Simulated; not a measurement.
# MoB2, PBEsol with spin-orbit coupling: a self-consistent calculation at fixed positions

Program: an electronic-structure code (development build), plane waves with its own PAW datasets. The cell is strained, with displaced atoms. It was generated, and needn't be a real material.

## Input

Lengths are in Å, energies in eV and positions fractional. Keys for the starting density, mixing and convergence are left out.

```yaml
crystal:
  lattice:
    - [3.0168, -0.056744, 0.025434]
    - [-1.557542, 2.712395, -0.046094]
    - [0.025959, -0.039337, 3.083038]
  atoms:
    - { symbol: Mo, position: [0.024782, 0.011279, 0.006251] }
    - { symbol: B, position: [0.300831, 0.603436, 0.506433] }
    - { symbol: B, position: [0.629542, 0.293669, 0.457567] }
kpoints:
  mp_grid: { grid: [7, 7, 6], shift: [0.0, 0.5, 0.5] }
magnetization:
  noncollinear: true
  spin_orbit: true
scf:
  occupations: { method: cold, width: 0.0185 }
hamiltonian:
  pseudopotentials: { kind: paw_fr }
  xc: pbesol
basis:
  ecutwfc: 420
```

## Result

- Free energy: -5204.5008 eV per cell, -1734.8336 eV per atom (its zero depends on the PAW datasets)
- Energy extrapolated to zero smearing: -5204.5008 eV per cell
- Valence electrons: 20
- k-points at the start of the run: 147
- Spin: spinor wavefunctions, with every site's spin moment under 0.01 μB

Electrons near each atom are the smooth valence density's integral over a sphere (radii in Å: Mo 1.40, B 1.15). The spheres may overlap, only waves up to 11 Å⁻¹ are summed, and the values aren't ionic charges.

| Atom | Electrons |
|---|---|
| Mo 1 | 13.34 |
| B 2 | 3.59 |
| B 3 | 3.64 |

Long-wave Fourier components of the smooth valence density, as the integral over the cell of the density times exp(-iG·r), in electrons:

| h k l | d, Å | Re | Im |
|---|---|---|---|
| 0 0 1 | 3.082 | 5.10 | -0.67 |
| 0 1 0 | 2.682 | 5.52 | -0.98 |
| 1 -1 0 | 2.671 | 5.77 | -0.47 |
| 1 0 0 | 2.588 | 5.32 | -1.30 |
| 0 1 -1 | 2.048 | 5.38 | 0.05 |
| 1 -1 1 | 2.045 | 4.78 | -0.55 |
| 0 1 1 | 1.999 | 4.72 | -0.27 |
| 1 -1 -1 | 1.992 | 4.85 | -0.32 |
| 1 0 1 | 1.984 | 4.80 | -0.58 |
| 1 0 -1 | 1.980 | 4.59 | -0.45 |
| 1 -2 0 | 1.563 | 2.64 | -0.15 |
| 0 0 2 | 1.541 | 2.50 | -0.10 |
| 1 1 0 | 1.514 | 2.26 | -0.38 |
| 2 -1 0 | 1.508 | 2.20 | -0.48 |

This state isn't known to be the ground state.
